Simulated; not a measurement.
# SmS, revPBE: a self-consistent calculation at fixed positions

Program: an electronic-structure code (development build), plane waves with its own PAW datasets. The cell is a known structure type with other elements put in, at an estimated volume. It was generated, and needn't be a real material.

## Input

Lengths are in Å, energies in eV and positions fractional. Keys for the starting density, mixing and convergence are left out.

```yaml
crystal:
  lattice:
    - [0.0, 3.022948, 3.022948]
    - [3.022948, 0.0, 3.022948]
    - [3.022948, 3.022948, 0.0]
  atoms:
    - { symbol: Sm, position: [0.0, 0.0, 0.0] }
    - { symbol: S, position: [0.5, 0.5, 0.5] }
kpoints:
  mp_grid: { grid: [5, 5, 5], shift: [0.0, 0.0, 0.0] }
magnetization:
  spin_polarized: false
scf:
  occupations: { method: gaussian, width: 0.244 }
  lower_state_search: "off"
hamiltonian:
  pseudopotentials: { kind: paw }
  xc: revpbe
basis:
  ecutwfc: 420
```

## Result

- Free energy: -9156.1259 eV per cell, -4578.0630 eV per atom (its zero depends on the PAW datasets)
- Energy extrapolated to zero smearing: -9155.7079 eV per cell
- Valence electrons: 22
- k-points at the start of the run: 10
- Spin: not polarised

Electrons near each atom are the smooth valence density's integral over a sphere (radii in Å: Sm 1.40, S 1.32). The spheres may overlap, only waves up to 11 Å⁻¹ are summed, and the values aren't ionic charges.

| Atom | Electrons |
|---|---|
| Sm 1 | 13.63 |
| S 2 | 5.32 |

Long-wave Fourier components of the smooth valence density, as its integral over the cell times exp(-iG·r), in electrons:

| h k l | d, Å | Re | Im |
|---|---|---|---|
| 0 0 1 | 3.491 | 6.56 | 0.00 |
| 0 1 0 | 3.491 | 6.56 | 0.00 |
| 1 0 0 | 3.491 | 6.56 | 0.00 |
| 1 1 1 | 3.491 | 6.56 | 0.00 |
| 0 1 1 | 3.023 | 11.5 | 0.00 |
| 1 0 1 | 3.023 | 11.5 | 0.00 |
| 1 1 0 | 3.023 | 11.5 | 0.00 |
| 1 2 1 | 2.138 | 6.82 | 0.00 |
| 2 1 1 | 2.138 | 6.82 | 0.00 |
| 0 1 -1 | 2.138 | 6.82 | 0.00 |
| 1 0 -1 | 2.138 | 6.82 | 0.00 |
| 1 1 2 | 2.138 | 6.82 | 0.00 |
| 1 -1 0 | 2.138 | 6.82 | 0.00 |
| 0 1 2 | 1.823 | 3.95 | 0.00 |

This state isn't known to be the ground state.
